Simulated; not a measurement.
# Bi2Mg2Ba, a composed functional: a self-consistent calculation at fixed positions

Program: an electronic-structure code (development build), plane waves with its own PAW datasets. The cell is strained, with displaced atoms. It was generated, and needn't be a real material.

## Input

Lengths are in Å, energies in eV and positions fractional. Keys for the starting density, mixing and convergence are left out.

```yaml
crystal:
  lattice:
    - [2.392012, 4.09583, 0.052595]
    - [-2.393042, 4.096425, -0.041595]
    - [0.159309, 0.010742, 8.329253]
  atoms:
    - { symbol: Bi, position: [0.27269, 0.366085, 0.24224] }
    - { symbol: Bi, position: [0.646725, 0.670771, 0.761257] }
    - { symbol: Mg, position: [0.305792, 0.384383, 0.632716] }
    - { symbol: Mg, position: [0.648741, 0.643376, 0.416406] }
    - { symbol: Ba, position: [0.051288, 0.976123, 0.041958] }
kpoints:
  mp_grid: { grid: [4, 4, 2], shift: [0.0, 0.5, 0.5] }
magnetization:
  spin_polarized: false
scf:
  occupations: { method: fermi_dirac }
  lower_state_search: "off"
hamiltonian:
  pseudopotentials: { kind: paw }
  xc: { exchange: { rpbe: 0.64, pbe: 0.36 }, correlation: pbe }
basis:
  ecutwfc: 420
```

## Result

- Free energy: -34621.9756 eV per cell, -6924.3951 eV per atom (its zero depends on the PAW datasets)
- Energy extrapolated to zero smearing: -34621.9754 eV per cell
- Valence electrons: 60
- k-points at the start of the run: 16
- Spin: not polarised

Electrons near each atom are the smooth valence density's integral over a sphere (radii in Å: Bi 1.40, Mg 1.40, Ba 1.40). The spheres may overlap, only waves up to 11 Å⁻¹ are summed, and the values aren't ionic charges.

| Atom | Electrons |
|---|---|
| Bi 1 | 13.08 |
| Bi 2 | 13.04 |
| Mg 3 | 8.85 |
| Mg 4 | 8.83 |
| Ba 5 | 7.46 |

Long-wave Fourier components of the smooth valence density, as the integral over the cell of the density times exp(-iG·r), in electrons:

| h k l | d, Å | Re | Im |
|---|---|---|---|
| 0 0 1 | 8.325 | -4.61 | 0.02 |
| 0 0 2 | 4.162 | -13.2 | -3.32 |
| 0 1 0 | 4.131 | -17.6 | 3.16 |
| 1 0 0 | 4.130 | -10.2 | -4.85 |
| 1 1 0 | 4.096 | -10.8 | -2.73 |
| 1 0 1 | 3.752 | 0.23 | -7.29 |
| 0 1 -1 | 3.749 | 20.8 | 0.39 |
| 1 1 1 | 3.679 | 14.4 | 0.57 |
| 1 1 -1 | 3.671 | 0.53 | 0.62 |
| 0 1 1 | 3.654 | 3.17 | -2.11 |
| 1 0 -1 | 3.649 | 18.6 | 3.38 |
| 1 0 2 | 2.984 | -6.88 | 0.68 |
| 0 1 -2 | 2.980 | 20.9 | 2.85 |
| 1 1 2 | 2.923 | 23.8 | -3.96 |

This state isn't known to be the ground state.
